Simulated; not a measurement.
# CoF3Li2, LDA: a self-consistent calculation at fixed positions

Program: an electronic-structure code (development build), plane waves with its own PAW datasets. The cell is a known structure type with other elements put in, at an estimated volume. It was generated, and needn't be a real material.

## Input

Lengths are in Å, energies in eV and positions fractional. Keys for the starting density, mixing and convergence are left out.

```yaml
crystal:
  lattice:
    - [2.22694, 2.099927, 0.0]
    - [2.22694, -2.099927, 0.0]
    - [1.414666, 0.0, -9.890464]
  atoms:
    - { symbol: Co, position: [0.702, 0.702, 0.495] }
    - { symbol: F, position: [0.183, 0.183, 0.503] }
    - { symbol: F, position: [0.837, 0.837, 0.323] }
    - { symbol: Li, position: [0.312, 0.312, 0.273] }
    - { symbol: Li, position: [0.182, 0.182, 0.719] }
    - { symbol: F, position: [0.718, 0.718, 0.662] }
kpoints:
  mp_grid: { grid: [6, 6, 2], shift: [0.5, 0.5, 0.0] }
magnetization:
  spin_polarized: false
scf:
  occupations: { method: fermi_dirac, width: 0.0133 }
  lower_state_search: "off"
hamiltonian:
  pseudopotentials: { kind: paw }
  xc: lda
basis:
  ecutwfc: 420
```

## Result

- Free energy: -7848.0552 eV per cell, -1308.0092 eV per atom (its zero depends on the PAW datasets)
- Energy extrapolated to zero smearing: -7848.0533 eV per cell
- Valence electrons: 44
- k-points at the start of the run: 24
- Spin: not polarised

Electrons near each atom are the smooth valence density's integral over a sphere (radii in Å: Co 1.39, F 0.96, Li 1.40). The spheres may overlap, only waves up to 11 Å⁻¹ are summed, and the values aren't ionic charges.

| Atom | Electrons |
|---|---|
| Co 1 | 18.00 |
| F 2 | 6.69 |
| F 3 | 6.77 |
| Li 4 | 2.67 |
| Li 5 | 2.66 |
| F 6 | 6.81 |

Long-wave Fourier components of the smooth valence density, as its integral over the cell times exp(-iG·r), in electrons:

| h k l | d, Å | Re | Im |
|---|---|---|---|
| 0 0 1 | 9.890 | -30.9 | -0.72 |
| 0 0 2 | 4.945 | 10.4 | -0.14 |
| 0 0 3 | 3.297 | -5.46 | 0.84 |
| 0 1 0 | 3.041 | 0.29 | 13.9 |
| 1 0 0 | 3.041 | 0.29 | 13.9 |
| 0 1 1 | 2.990 | 0.86 | -13.2 |
| 1 0 1 | 2.990 | 0.86 | -13.2 |
| 0 1 -1 | 2.830 | 0.73 | -9.11 |
| 1 0 -1 | 2.830 | 0.73 | -9.11 |
| 0 1 2 | 2.711 | -2.69 | 6.96 |
| 1 0 2 | 2.711 | -2.69 | 6.96 |
| 0 1 -2 | 2.484 | -2.54 | 2.50 |
| 1 0 -2 | 2.484 | -2.54 | 2.50 |
| 0 0 4 | 2.473 | 14.5 | 0.56 |

This state isn't known to be the ground state.
